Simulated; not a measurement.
# Cu5Tm, PBE +U: a self-consistent calculation at fixed positions

Program: an electronic-structure code (development build), plane waves with its own PAW datasets. The cell is a crystal's, with a point defect. It was generated, and needn't be a real material.

## Input

Lengths are in Å, energies in eV and positions fractional. Keys for the starting density, mixing and convergence are left out.

```yaml
crystal:
  lattice:
    - [2.523998, 4.207745, -0.033427]
    - [-2.42077, 4.148146, 0.062634]
    - [-0.080084, 0.014058, 4.117428]
  atoms:
    - { symbol: Cu, position: [0.45591, 0.561379, 0.52234], spin: 1.0 }
    - { symbol: Cu, position: [0.514777, 0.044051, 0.470947], spin: -1.0 }
    - { symbol: Cu, position: [0.010716, 0.528734, 0.502553], spin: 1.0 }
    - { symbol: Tm, position: [0.032632, 0.995804, 0.991881], spin: -2.0 }
    - { symbol: Cu, position: [0.29762, 0.352491, 0.014977], spin: 1.0 }
    - { symbol: Cu, position: [0.623032, 0.692444, 0.040625], spin: -1.0 }
kpoints:
  mp_grid: { grid: [4, 4, 5], shift: [0.0, 0.0, 0.5] }
magnetization:
  spin_polarized: true
scf:
  occupations: { method: methfessel_paxton, width: 0.0461 }
hamiltonian:
  pseudopotentials: { kind: paw }
  xc: pbe
  hubbard:
    projectors: all-electron-ortho-atomic
    sites:
      - { species: Cu, l: d, u_eff: 5.4 }
      - { species: Tm, l: f, u_eff: 6.1 }
basis:
  ecutwfc: 420
```

## Result

- Free energy: -46033.9437 eV per cell, -7672.3239 eV per atom (its zero depends on the PAW datasets)
- Energy extrapolated to zero smearing: -46033.9437 eV per cell
- Valence electrons: 118
- k-points at the start of the run: 42
- Spin: collinear
- Total spin moment of the cell: about -1.1 μB

Electrons near each atom are the smooth valence density's integral over a sphere (radii in Å: Cu 1.40, Tm 1.40). The spheres may overlap, only waves up to 11 Å⁻¹ are summed, and the values aren't ionic charges. The spin moments are the program's own, from other spheres that don't overlap.

| Atom | Electrons | Spin moment, μB |
|---|---|---|
| Cu 1 | 18.93 | 0.00 |
| Cu 2 | 18.88 | 0.00 |
| Cu 3 | 18.86 | 0.00 |
| Tm 4 | 21.14 | -1.03 |
| Cu 5 | 18.93 | 0.00 |
| Cu 6 | 18.83 | 0.00 |

Long-wave Fourier components of the smooth valence density, as its integral over the cell times exp(-iG·r), in electrons:

| h k l | d, Å | Re | Im |
|---|---|---|---|
| 1 0 0 | 4.299 | -14.4 | -12.2 |
| 0 1 0 | 4.208 | -12.8 | 7.41 |
| 1 1 0 | 4.177 | -13.0 | 3.14 |
| 0 0 1 | 4.115 | 1.87 | -5.17 |
| 1 0 -1 | 3.018 | 12.5 | -8.41 |
| 0 1 1 | 2.998 | 16.8 | -3.91 |
| 1 1 1 | 2.943 | 13.4 | -3.81 |
| 1 0 1 | 2.929 | 16.8 | 1.12 |
| 1 1 -1 | 2.920 | 15.4 | -18.3 |
| 0 1 -1 | 2.889 | 15.0 | -0.37 |
| 1 -1 0 | 2.470 | 22.3 | 11.0 |
| 2 1 0 | 2.452 | 23.9 | 0.00 |
| 1 2 0 | 2.401 | 29.5 | 5.60 |
| 1 -1 -1 | 2.155 | 47.8 | 2.20 |

This state isn't known to be the ground state. An open f shell has many self-consistent states, and a run often ends in a higher one.
